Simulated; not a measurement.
# Ca2Cl2F2, PBE: a self-consistent calculation at fixed positions

Program: an electronic-structure code (development build), plane waves with its own PAW datasets. The cell matches entry 9011173 of the Crystallography Open Database, at 1.041 times its volume per atom.

## Input

Lengths are in Å, energies in eV and positions fractional. Keys for the starting density, mixing and convergence are left out.

```yaml
crystal:
  lattice:
    - [3.945983, 0.0, 0.0]
    - [0.0, 3.945983, 0.0]
    - [0.0, 0.0, 6.909017]
  atoms:
    - { symbol: Ca, position: [0.25, 0.25, 0.1962] }
    - { symbol: Ca, position: [0.75, 0.75, 0.8038] }
    - { symbol: Cl, position: [0.25, 0.25, 0.6432] }
    - { symbol: Cl, position: [0.75, 0.75, 0.3568] }
    - { symbol: F, position: [0.75, 0.25, 0.0] }
    - { symbol: F, position: [0.25, 0.75, 0.0] }
kpoints:
  mp_grid: { grid: [5, 5, 3], shift: [0.0, 0.0, 0.5] }
magnetization:
  spin_polarized: false
scf:
  occupations: { method: fermi_dirac }
  lower_state_search: "off"
hamiltonian:
  pseudopotentials: { kind: paw }
  xc: pbe
basis:
  ecutwfc: 420
```

## Result

- Free energy: -7422.8443 eV per cell, -1237.1407 eV per atom (its zero depends on the PAW datasets)
- Energy extrapolated to zero smearing: -7422.8443 eV per cell
- Valence electrons: 48
- k-points at the start of the run: 12
- Spin: not polarised

Electrons near each atom are the smooth valence density's integral over a sphere (radii in Å: Ca 1.40, Cl 1.28, F 0.96). The spheres may overlap, only waves up to 11 Å⁻¹ are summed, and the values aren't ionic charges.

| Atom | Electrons |
|---|---|
| Ca 1 | 8.37 |
| Ca 2 | 8.37 |
| Cl 3 | 6.25 |
| Cl 4 | 6.25 |
| F 5 | 6.73 |
| F 6 | 6.73 |

Long-wave Fourier components of the smooth valence density, as its integral over the cell times exp(-iG·r), in electrons:

| h k l | d, Å | Re | Im |
|---|---|---|---|
| 0 0 1 | 6.909 | 11.5 | 0.00 |
| 0 0 2 | 3.454 | 0.20 | 0.00 |
| 0 1 1 | 3.426 | -5.06 | 0.00 |
| 0 1 -1 | 3.426 | 5.06 | 0.00 |
| 1 0 1 | 3.426 | -5.06 | 0.00 |
| 1 0 -1 | 3.426 | 5.06 | 0.00 |
| 1 1 0 | 2.790 | -6.26 | 0.00 |
| 1 -1 0 | 2.790 | 6.26 | 0.00 |
| 0 1 2 | 2.599 | -11.6 | 0.00 |
| 0 1 -2 | 2.599 | 11.6 | 0.00 |
| 1 0 2 | 2.599 | -11.6 | 0.00 |
| 1 0 -2 | 2.599 | 11.6 | 0.00 |
| 1 1 1 | 2.587 | 10.3 | 0.00 |
| 1 1 -1 | 2.587 | 10.3 | 0.00 |

This state isn't known to be the ground state.
